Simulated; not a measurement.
# Ge3Rh3Nb3, r2SCAN: a self-consistent calculation at fixed positions

Program: an electronic-structure code (development build), plane waves with its own PAW datasets. The cell is a known structure type with other elements put in, then strained and with its atoms displaced. It was generated, and needn't be a real material.

## Input

Lengths are in Å, energies in eV and positions fractional. Keys for the starting density, mixing and convergence are left out.

```yaml
crystal:
  lattice:
    - [3.427166, 5.684926, 0.001619]
    - [-3.265959, 5.591853, -0.038003]
    - [0.019803, -0.010499, 3.268855]
  atoms:
    - { symbol: Ge, position: [0.73124, 0.263958, 0.518829] }
    - { symbol: Ge, position: [0.244753, 0.009444, 0.506415] }
    - { symbol: Ge, position: [0.013911, 0.727895, 0.516605] }
    - { symbol: Rh, position: [0.008838, 0.967666, 0.996747] }
    - { symbol: Nb, position: [0.411197, 0.591483, 0.998026] }
    - { symbol: Nb, position: [0.616957, 0.976542, 0.01242] }
    - { symbol: Nb, position: [0.990861, 0.433407, 0.997884] }
    - { symbol: Rh, position: [0.327647, 0.34504, 0.514669] }
    - { symbol: Rh, position: [0.666808, 0.659001, 0.453289] }
kpoints:
  mp_grid: { grid: [3, 3, 6], shift: [0.5, 0.5, 0.5] }
magnetization:
  spin_polarized: false
scf:
  occupations: { method: fermi_dirac }
  lower_state_search: "off"
hamiltonian:
  pseudopotentials: { kind: paw }
  xc: r2scan
basis:
  ecutwfc: 500
```

## Result

- Free energy: -45845.2960 eV per cell, -5093.9218 eV per atom (its zero depends on the PAW datasets)
- Energy extrapolated to zero smearing: -45845.1971 eV per cell
- Valence electrons: 132
- k-points at the start of the run: 27
- Spin: not polarised

Electrons near each atom are the smooth valence density's integral over a sphere (radii in Å: Ge 1.40, Rh 1.40, Nb 1.40). The spheres may overlap, only waves up to 11 Å⁻¹ are summed, and the values aren't ionic charges.

| Atom | Electrons |
|---|---|
| Ge 1 | 13.64 |
| Ge 2 | 13.60 |
| Ge 3 | 14.19 |
| Rh 4 | 17.23 |
| Nb 5 | 11.78 |
| Nb 6 | 11.59 |
| Nb 7 | 11.72 |
| Rh 8 | 17.04 |
| Rh 9 | 17.20 |

Long-wave Fourier components of the smooth valence density, as the integral over the cell of the density times exp(-iG·r), in electrons:

| h k l | d, Å | Re | Im |
|---|---|---|---|
| 1 0 0 | 5.826 | 5.42 | -0.12 |
| 0 1 0 | 5.684 | -0.45 | 5.42 |
| 1 1 0 | 5.637 | 4.65 | 3.35 |
| 1 -1 0 | 3.345 | 14.5 | -9.22 |
| 2 1 0 | 3.317 | 12.3 | 6.82 |
| 0 0 1 | 3.269 | -19.0 | 0.26 |
| 1 2 0 | 3.238 | 14.0 | -5.35 |
| 2 0 0 | 2.913 | -0.09 | -5.99 |
| 1 0 1 | 2.859 | 10.9 | 4.69 |
| 0 1 -1 | 2.850 | 5.51 | 3.93 |
| 1 0 -1 | 2.842 | 4.49 | -0.38 |
| 0 2 0 | 2.842 | 5.46 | 3.02 |
| 1 1 -1 | 2.836 | 10.1 | -1.14 |
| 1 1 1 | 2.819 | 2.39 | 4.05 |

This state isn't known to be the ground state.
